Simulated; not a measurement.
# Ho4N4, a composed functional +U: a self-consistent calculation at fixed positions

Program: an electronic-structure code (development build), plane waves with its own PAW datasets. The cell is strained, with displaced atoms. It was generated, and needn't be a real material.

## Input

Lengths are in Å, energies in eV and positions fractional. Keys for the starting density, mixing and convergence are left out.

```yaml
crystal:
  lattice:
    - [-2.458972, 2.396384, 4.871799]
    - [2.484181, -2.473933, 4.923178]
    - [2.438357, 2.401939, -0.013085]
  atoms:
    - { symbol: Ho, position: [0.997579, 0.014535, 0.988201], spin: 4.0 }
    - { symbol: Ho, position: [0.993773, 0.527718, 0.551006], spin: -4.0 }
    - { symbol: Ho, position: [0.478362, 0.989368, 0.542127], spin: 4.0 }
    - { symbol: Ho, position: [0.489876, 0.504028, 0.979048], spin: -4.0 }
    - { symbol: "N", position: [0.271886, 0.234943, 0.004028] }
    - { symbol: "N", position: [0.255836, 0.745581, 0.540251] }
    - { symbol: "N", position: [0.751627, 0.262416, 0.467743] }
    - { symbol: "N", position: [0.753999, 0.765264, 0.983217] }
kpoints:
  mp_grid: { grid: [3, 3, 5], shift: [0.0, 0.5, 0.5] }
magnetization:
  spin_polarized: true
scf:
  occupations: { method: cold, width: 0.0365 }
hamiltonian:
  pseudopotentials: { kind: paw }
  xc:
    exchange: { pbe: { weight: 1.0, kappa: 0.513, mu: 0.2044 } }
    correlation: lyp
  hubbard:
    projectors: all-electron-ortho-atomic
    sites: [{ species: Ho, l: f, u: 4.08, j: 0.55 }]
basis:
  ecutwfc: 420
```

## Result

- Free energy: -46664.1074 eV per cell, -5833.0134 eV per atom (its zero depends on the PAW datasets)
- Energy extrapolated to zero smearing: -46664.1074 eV per cell
- Valence electrons: 104
- k-points at the start of the run: 23
- Spin: collinear
- Total spin moment of the cell: about 0.0 μB

Electrons near each atom are the smooth valence density's integral over a sphere (radii in Å: Ho 1.40, N 1.02). The spheres may overlap, only waves up to 11 Å⁻¹ are summed, and the values aren't ionic charges. The spin moments are the program's own, from other spheres that don't overlap.

| Atom | Electrons | Spin moment, μB |
|---|---|---|
| Ho 1 | 18.96 | 3.94 |
| Ho 2 | 18.98 | -3.92 |
| Ho 3 | 19.07 | 3.92 |
| Ho 4 | 19.01 | -3.92 |
| N 5 | 4.87 | 0.00 |
| N 6 | 4.94 | 0.00 |
| N 7 | 4.81 | 0.00 |
| N 8 | 4.88 | 0.01 |

Long-wave Fourier components of the smooth valence density, as its integral over the cell times exp(-iG·r), in electrons:

| h k l | d, Å | Re | Im |
|---|---|---|---|
| 0 1 0 | 5.702 | 0.57 | 3.11 |
| 1 0 0 | 5.622 | -0.48 | -2.53 |
| 1 1 0 | 4.897 | 0.45 | -1.50 |
| 1 -1 0 | 3.469 | 0.12 | -1.91 |
| 0 0 1 | 3.422 | 1.26 | 12.0 |
| 1 2 0 | 2.971 | -1.97 | -9.89 |
| 1 0 -1 | 2.945 | -1.64 | 0.65 |
| 0 1 1 | 2.945 | -2.31 | -5.28 |
| 2 1 0 | 2.937 | -0.34 | 3.47 |
| 0 1 -1 | 2.924 | 3.65 | -2.55 |
| 1 0 1 | 2.902 | 1.44 | 0.57 |
| 0 2 0 | 2.851 | 37.3 | -5.37 |
| 1 1 -1 | 2.815 | 36.5 | 6.02 |
| 2 0 0 | 2.811 | 37.5 | 7.88 |

This state isn't known to be the ground state. An open f shell has many self-consistent states, and a run often ends in a higher one.
